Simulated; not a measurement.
# AuCrSe2, HSE06: a self-consistent calculation at fixed positions

Program: an electronic-structure code (development build), plane waves with its own PAW datasets. The cell is a known structure type with other elements put in, at an estimated volume. It was generated, and needn't be a real material.

## Input

Lengths are in Å, energies in eV and positions fractional. Keys for the starting density, mixing and convergence are left out.

```yaml
crystal:
  lattice:
    - [1.817134, 3.147363, 0.0]
    - [-1.817134, 3.147363, 0.0]
    - [0.0, -2.098242, 6.984932]
  atoms:
    - { symbol: Au, position: [0.148, 0.148, 0.444] }
    - { symbol: Cr, position: [0.0, 0.0, 0.0], spin: 3.0 }
    - { symbol: Se, position: [0.264, 0.264, 0.792] }
    - { symbol: Se, position: [0.725, 0.725, 0.175] }
kpoints:
  mp_grid: { grid: [4, 4, 2], shift: [0, 0, 0] }
magnetization:
  spin_polarized: true
scf:
  occupations: { method: fermi_dirac, width: 0.1422 }
hamiltonian:
  pseudopotentials: { kind: paw }
  xc: hse06
basis:
  ecutwfc: 420
```

## Result

The hybrid ran on the mesh above. Its free energy and density were then corrected to a 6×6×3 mesh, by adding the change that a PBE run showed between the two meshes.

- Free energy: -27471.5625 eV per cell, -6867.8906 eV per atom (its zero depends on the PAW datasets)
- Valence electrons: 65
- k-points at the start of the run: 14
- Spin: collinear
- Total spin moment of the cell: about 3.0 μB

Electrons near each atom are the smooth valence density's integral over a sphere (radii in Å: Au 1.40, Cr 1.40, Se 1.40). The spheres may overlap, only waves up to 11 Å⁻¹ are summed, and the values aren't ionic charges. The spin moments are the program's own, from other spheres that don't overlap.

| Atom | Electrons | Spin moment, μB |
|---|---|---|
| Au 1 | 17.79 | -0.01 |
| Cr 2 | 13.44 | 2.88 |
| Se 3 | 15.21 | -0.11 |
| Se 4 | 15.30 | -0.06 |

Long-wave Fourier components of the smooth valence density, as its integral over the cell times exp(-iG·r), in electrons:

| h k l | d, Å | Re | Im |
|---|---|---|---|
| 0 0 1 | 6.985 | 7.12 | -4.78 |
| 0 0 2 | 3.493 | 3.06 | 4.94 |
| 0 1 0 | 3.112 | 14.1 | -9.76 |
| 1 0 0 | 3.112 | 14.1 | -9.76 |
| 1 1 -1 | 3.112 | 14.1 | 9.76 |
| 0 1 -1 | 3.014 | -15.1 | 12.8 |
| 1 0 -1 | 3.014 | -15.1 | 12.8 |
| 1 1 0 | 3.014 | -15.1 | -12.8 |
| 1 1 -2 | 2.698 | 17.4 | -8.27 |
| 0 1 1 | 2.698 | 17.4 | 8.27 |
| 1 0 1 | 2.698 | 17.4 | 8.27 |
| 0 1 -2 | 2.517 | -3.30 | -7.93 |
| 1 0 -2 | 2.517 | -3.30 | -7.93 |
| 1 1 1 | 2.517 | -3.30 | 7.93 |

This state isn't known to be the ground state.
